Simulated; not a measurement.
# KLuB2O6, r2SCAN: a self-consistent calculation at fixed positions

Program: an electronic-structure code (development build), plane waves with its own PAW datasets. The cell is a known structure type with other elements put in, at an estimated volume. It was generated, and needn't be a real material.

## Input

Lengths are in Å, energies in eV and positions fractional. Keys for the starting density, mixing and convergence are left out.

```yaml
crystal:
  lattice:
    - [2.573767, 4.457894, 0.0]
    - [-2.573767, 4.457894, 0.0]
    - [-2.573767, 1.485961, 5.599661]
  atoms:
    - { symbol: K, position: [0.0, 0.0, 0.0] }
    - { symbol: Lu, position: [0.5, 0.0, 0.5] }
    - { symbol: B, position: [0.7658, 0.4684, 0.2974] }
    - { symbol: B, position: [0.2342, 0.5316, 0.7026] }
    - { symbol: O, position: [0.0767, 0.2869, 0.2905] }
    - { symbol: O, position: [0.6364, 0.7862, 0.2905] }
    - { symbol: O, position: [0.5774, 0.3459, 0.2905] }
    - { symbol: O, position: [0.9233, 0.7131, 0.7095] }
    - { symbol: O, position: [0.3636, 0.2138, 0.7095] }
    - { symbol: O, position: [0.4226, 0.6541, 0.7095] }
kpoints:
  mp_grid: { grid: [4, 5, 3], shift: [0.0, 0.0, 0.0] }
magnetization:
  spin_polarized: false
scf:
  occupations: { method: fermi_dirac }
  lower_state_search: "off"
hamiltonian:
  pseudopotentials: { kind: paw }
  xc: r2scan
basis:
  ecutwfc: 500
```

## Result

- Free energy: -20017.0538 eV per cell, -2001.7054 eV per atom (its zero depends on the PAW datasets)
- Energy extrapolated to zero smearing: -20016.9139 eV per cell
- Valence electrons: 76
- k-points at the start of the run: 31
- Spin: not polarised

Electrons near each atom are the smooth valence density's integral over a sphere (radii in Å: K 1.40, Lu 1.40, B 1.15, O 0.95). The spheres may overlap, only waves up to 11 Å⁻¹ are summed, and the values aren't ionic charges.

| Atom | Electrons |
|---|---|
| K 1 | 7.81 |
| Lu 2 | 24.21 |
| B 3 | 4.94 |
| B 4 | 4.94 |
| O 5 | 5.86 |
| O 6 | 5.86 |
| O 7 | 5.86 |
| O 8 | 5.86 |
| O 9 | 5.86 |
| O 10 | 5.86 |

Long-wave Fourier components of the smooth valence density, as its integral over the cell times exp(-iG·r), in electrons:

| h k l | d, Å | Re | Im |
|---|---|---|---|
| 0 0 1 | 5.600 | -24.2 | 0.00 |
| 0 1 1 | 4.309 | -20.3 | 0.00 |
| 1 1 0 | 4.309 | -20.3 | 0.00 |
| 1 0 0 | 4.309 | -20.3 | 0.00 |
| 0 1 0 | 3.938 | 16.7 | 0.00 |
| 1 1 1 | 3.938 | 16.7 | 0.00 |
| 1 0 -1 | 3.938 | 16.7 | 0.00 |
| 0 1 2 | 3.057 | 32.9 | 0.00 |
| 1 1 -1 | 3.057 | 32.9 | 0.00 |
| 1 0 1 | 3.057 | 32.9 | 0.00 |
| 0 0 2 | 2.800 | -3.00 | 0.00 |
| 0 1 -1 | 2.683 | -2.75 | 0.00 |
| 1 1 2 | 2.683 | -2.75 | 0.00 |
| 1 0 -2 | 2.683 | -2.75 | 0.00 |

This state isn't known to be the ground state.
